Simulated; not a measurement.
# Br4Os, PBE: a self-consistent calculation at fixed positions

Program: an electronic-structure code (development build), plane waves with its own PAW datasets. The cell is a known structure type with other elements put in, at an estimated volume. It was generated, and needn't be a real material.

## Input

Lengths are in Å, energies in eV and positions fractional. Keys for the starting density, mixing and convergence are left out.

```yaml
crystal:
  lattice:
    - [4.199138, 4.409386, 0.0]
    - [4.199138, -4.409386, 0.0]
    - [0.0, 0.0, -3.770697]
  atoms:
    - { symbol: Br, position: [0.1894, 0.8106, 0.5] }
    - { symbol: Br, position: [0.8106, 0.1894, 0.5] }
    - { symbol: Os, position: [0.0, 0.0, 0.0] }
    - { symbol: Br, position: [0.2852, 0.2852, 0.0] }
    - { symbol: Br, position: [0.7148, 0.7148, 0.0] }
kpoints:
  mp_grid: { grid: [3, 3, 5], shift: [0.0, 0.0, 0.5] }
magnetization:
  spin_polarized: false
scf:
  occupations: { method: cold, width: 0.0371 }
  lower_state_search: "off"
hamiltonian:
  pseudopotentials: { kind: paw }
  xc: pbe
basis:
  ecutwfc: 420
```

## Result

- Free energy: -22517.6071 eV per cell, -4503.5214 eV per atom (its zero depends on the PAW datasets)
- Energy extrapolated to zero smearing: -22517.6058 eV per cell
- Valence electrons: 44
- k-points at the start of the run: 12
- Spin: not polarised

Electrons near each atom are the smooth valence density's integral over a sphere (radii in Å: Br 1.40, Os 1.40). The spheres may overlap, only waves up to 11 Å⁻¹ are summed, and the values aren't ionic charges.

| Atom | Electrons |
|---|---|
| Br 1 | 6.13 |
| Br 2 | 6.13 |
| Os 3 | 14.85 |
| Br 4 | 6.09 |
| Br 5 | 6.09 |

Long-wave Fourier components of the smooth valence density, as its integral over the cell times exp(-iG·r), in electrons:

| h k l | d, Å | Re | Im |
|---|---|---|---|
| 0 1 0 | 6.082 | 15.3 | 0.00 |
| 1 0 0 | 6.082 | 15.3 | 0.00 |
| 1 -1 0 | 4.409 | 14.5 | 0.00 |
| 1 1 0 | 4.199 | 12.2 | 0.00 |
| 0 0 1 | 3.771 | 10.9 | 0.00 |
| 0 1 1 | 3.205 | 5.90 | 0.00 |
| 0 1 -1 | 3.205 | 5.90 | 0.00 |
| 1 0 1 | 3.205 | 5.90 | 0.00 |
| 1 0 -1 | 3.205 | 5.90 | 0.00 |
| 0 2 0 | 3.041 | -0.18 | 0.00 |
| 2 0 0 | 3.041 | -0.18 | 0.00 |
| 1 -1 1 | 2.866 | 17.4 | 0.00 |
| 1 -1 -1 | 2.866 | 17.4 | 0.00 |
| 1 1 1 | 2.806 | -1.03 | 0.00 |

This state isn't known to be the ground state.
